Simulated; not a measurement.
# Al3Pd2Li2, r2SCAN: a self-consistent calculation at fixed positions

Program: an electronic-structure code (development build), plane waves with its own PAW datasets. The cell is a crystal's, with a point defect. It was generated, and needn't be a real material.

## Input

Lengths are in Å, energies in eV and positions fractional. Keys for the starting density, mixing and convergence are left out.

```yaml
crystal:
  lattice:
    - [-3.180257, -0.033984, 3.034404]
    - [3.085715, -0.041008, 2.939863]
    - [-0.007024, 6.204965, -0.074993]
  atoms:
    - { symbol: Al, position: [0.99186, 0.5556, 0.253775] }
    - { symbol: Al, position: [0.494857, 0.965214, 0.791707] }
    - { symbol: Al, position: [0.029554, 0.527566, 0.812451] }
    - { symbol: Pd, position: [0.951489, 0.015483, 0.990405] }
    - { symbol: Pd, position: [0.473695, 0.434534, 0.493274] }
    - { symbol: Li, position: [0.967787, 0.992654, 0.499432] }
    - { symbol: Li, position: [0.498887, 0.473618, 0.985086] }
kpoints:
  mp_grid: { grid: [4, 4, 3], shift: [0.0, 0.0, 0.0] }
magnetization:
  spin_polarized: false
scf:
  occupations: { method: fermi_dirac }
  lower_state_search: "off"
hamiltonian:
  pseudopotentials: { kind: paw }
  xc: r2scan
basis:
  ecutwfc: 500
```

## Result

- Free energy: -16004.8217 eV per cell, -2286.4031 eV per atom (its zero depends on the PAW datasets)
- Energy extrapolated to zero smearing: -16004.7769 eV per cell
- Valence electrons: 51
- k-points at the start of the run: 26
- Spin: not polarised

Electrons near each atom are the smooth valence density's integral over a sphere (radii in Å: Al 1.40, Pd 1.40, Li 1.40). The spheres may overlap, only waves up to 11 Å⁻¹ are summed, and the values aren't ionic charges.

| Atom | Electrons |
|---|---|
| Al 1 | 2.03 |
| Al 2 | 2.20 |
| Al 3 | 2.29 |
| Pd 4 | 17.59 |
| Pd 5 | 17.21 |
| Li 6 | 2.79 |
| Li 7 | 3.12 |

Long-wave Fourier components of the smooth valence density, as its integral over the cell times exp(-iG·r), in electrons:

| h k l | d, Å | Re | Im |
|---|---|---|---|
| 0 0 1 | 6.204 | 1.27 | 2.31 |
| 1 0 0 | 4.390 | 0.74 | 2.19 |
| 0 1 0 | 4.256 | -0.07 | -6.44 |
| 1 0 -1 | 3.611 | 21.8 | 5.49 |
| 1 0 1 | 3.557 | 21.4 | 5.86 |
| 0 1 -1 | 3.542 | 21.0 | 1.77 |
| 0 1 1 | 3.478 | 20.5 | 5.41 |
| 1 -1 0 | 3.132 | 24.9 | 1.72 |
| 0 0 2 | 3.102 | 26.1 | 3.63 |
| 1 1 0 | 2.985 | 23.3 | 9.73 |
| 1 -1 1 | 2.799 | -1.37 | 6.50 |
| 1 -1 -1 | 2.793 | -0.25 | 6.28 |
| 1 1 -1 | 2.716 | 1.23 | -4.03 |
| 1 1 1 | 2.664 | 1.36 | -3.25 |

This state isn't known to be the ground state.
